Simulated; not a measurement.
# HoYO4Bi2, PBEsol: a self-consistent calculation at fixed positions

Program: an electronic-structure code (development build), plane waves with its own PAW datasets. The cell is a slab in vacuum. It was generated, and needn't be a real material.

## Input

Lengths are in Å, energies in eV and positions fractional. Keys for the starting density, mixing and convergence are left out.

```yaml
crystal:
  lattice:
    - [9.913026, 0.0, 0.0]
    - [0.008291, 3.839256, 0.0]
    - [0.0, 0.0, 20.203778]
  atoms:
    - { symbol: Ho, position: [0.481575, 0.000301, 0.42071339], spin: 4.0 }
    - { symbol: "Y", position: [0.911453, 0.005821, 0.51197494], spin: 0.0 }
    - { symbol: O, position: [0.707665, 0.998708, 0.57928661], spin: 0.0 }
    - { symbol: O, position: [0.78625, 0.498915, 0.48498724], spin: 0.0 }
    - { symbol: O, position: [0.116525, 0.985924, 0.45264682], spin: 0.0 }
    - { symbol: O, position: [0.044756, 0.494419, 0.53836683], spin: 0.0 }
    - { symbol: Bi, position: [0.602451, 0.479641, 0.55324441], spin: 0.0 }
    - { symbol: Bi, position: [0.220414, 0.510627, 0.46852941], spin: 0.0 }
kpoints:
  mp_grid: { grid: [2, 5, 1], shift: [0.0, 0.0, 0.0] }
magnetization:
  spin_polarized: true
scf:
  occupations: { method: fermi_dirac, width: 0.0187 }
hamiltonian:
  pseudopotentials: { kind: paw }
  xc: pbesol
efield:
  axis: 3
  dipole_correction: true
basis:
  ecutwfc: 420
```

## Result

- Free energy: -41729.4628 eV per cell, -5216.1828 eV per atom (its zero depends on the PAW datasets)
- Energy extrapolated to zero smearing: -41729.4584 eV per cell
- Valence electrons: 86
- k-points at the start of the run: 6
- Spin: collinear
- Total spin moment of the cell: about 3.2 μB

Electrons near each atom are the smooth valence density's integral over a sphere (radii in Å: Ho 1.40, Y 1.40, O 0.95, Bi 1.40). The spheres may overlap, only waves up to 11 Å⁻¹ are summed, and the values aren't ionic charges. The spin moments are the program's own, from other spheres that don't overlap.

| Atom | Electrons | Spin moment, μB |
|---|---|---|
| Ho 1 | 18.81 | 3.26 |
| Y 2 | 8.80 | 0.00 |
| O 3 | 5.56 | -0.01 |
| O 4 | 5.57 | 0.00 |
| O 5 | 5.61 | 0.00 |
| O 6 | 5.56 | 0.00 |
| Bi 7 | 12.74 | 0.00 |
| Bi 8 | 12.81 | 0.00 |

Long-wave Fourier components of the smooth valence density, as its integral over the cell times exp(-iG·r), in electrons:

| h k l | d, Å | Re | Im |
|---|---|---|---|
| 0 0 1 | 20.204 | -80.0 | -5.12 |
| 0 0 2 | 10.102 | 63.7 | 8.60 |
| 1 0 0 | 9.913 | -9.79 | 3.47 |
| 1 0 1 | 8.899 | -2.82 | 2.00 |
| 1 0 -1 | 8.899 | 16.8 | -8.08 |
| 1 0 2 | 7.075 | 17.9 | -6.33 |
| 1 0 -2 | 7.075 | -16.9 | 10.1 |
| 0 0 3 | 6.735 | -41.8 | -9.57 |
| 1 0 3 | 5.571 | -31.3 | 8.09 |
| 1 0 -3 | 5.571 | 11.6 | -9.00 |
| 0 0 4 | 5.051 | 19.4 | 8.14 |
| 2 0 0 | 4.957 | 8.35 | -12.8 |
| 2 0 1 | 4.814 | -1.89 | 6.34 |
| 2 0 -1 | 4.814 | -11.6 | 17.3 |

This state isn't known to be the ground state. An open f shell has many self-consistent states, and a run often ends in a higher one.
